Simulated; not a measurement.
# EuO2, B3LYP: a self-consistent calculation at fixed positions

Program: an electronic-structure code (development build), plane waves with its own PAW datasets. The cell is a known structure type with other elements put in, then strained and with its atoms displaced. It was generated, and needn't be a real material.

## Input

Lengths are in Å, energies in eV and positions fractional. Keys for the starting density, mixing and convergence are left out.

```yaml
crystal:
  lattice:
    - [-0.013862, 2.845066, 2.864796]
    - [2.835958, -0.011451, 2.862385]
    - [2.825774, 2.832471, -0.001267]
  atoms:
    - { symbol: Eu, position: [0.030778, 0.98459, 0.967601], spin: 7.0 }
    - { symbol: O, position: [0.254008, 0.254292, 0.241752] }
    - { symbol: O, position: [0.727057, 0.780817, 0.72864] }
kpoints:
  mp_grid: { grid: [3, 3, 3], shift: [0, 0, 0] }
magnetization:
  spin_polarized: true
scf:
  occupations: { method: fermi_dirac }
hamiltonian:
  pseudopotentials: { kind: paw }
  xc: b3lyp
basis:
  ecutwfc: 420
```

## Result

The hybrid ran on the mesh above. Its free energy and density were then corrected to a 5×6×6 mesh, by adding the change that a BLYP run showed between the two meshes.

- Free energy: -9920.8579 eV per cell, -3306.9526 eV per atom (its zero depends on the PAW datasets)
- Valence electrons: 29
- k-points at the start of the run: 14
- Spin: collinear
- Total spin moment of the cell: about 5.0 μB

Electrons near each atom are the smooth valence density's integral over a sphere (radii in Å: Eu 1.40, O 0.95). The spheres may overlap, only waves up to 11 Å⁻¹ are summed, and the values aren't ionic charges. The spin moments are the program's own, from other spheres that don't overlap.

| Atom | Electrons | Spin moment, μB |
|---|---|---|
| Eu 1 | 14.56 | 5.90 |
| O 2 | 5.58 | -0.50 |
| O 3 | 5.56 | -0.59 |

Long-wave Fourier components of the smooth valence density, as its integral over the cell times exp(-iG·r), in electrons:

| h k l | d, Å | Re | Im |
|---|---|---|---|
| 1 0 0 | 3.301 | 9.32 | -2.08 |
| 0 1 0 | 3.297 | 11.1 | 0.91 |
| 0 0 1 | 3.281 | 9.67 | 2.03 |
| 1 1 1 | 3.279 | 10.6 | 1.18 |
| 1 1 0 | 2.864 | 0.32 | -0.43 |
| 1 0 1 | 2.844 | 0.44 | -1.24 |
| 0 1 1 | 2.838 | 0.01 | 2.84 |
| 2 1 1 | 2.019 | 11.9 | 0.10 |
| 0 1 -1 | 2.018 | 11.9 | -1.88 |
| 1 -1 0 | 2.018 | 11.6 | -0.67 |
| 1 0 -1 | 2.017 | 11.5 | -2.48 |
| 1 2 1 | 2.015 | 11.8 | 0.78 |
| 1 1 2 | 2.001 | 11.5 | 2.58 |
| 2 1 0 | 1.727 | 4.67 | -1.18 |

This state isn't known to be the ground state.
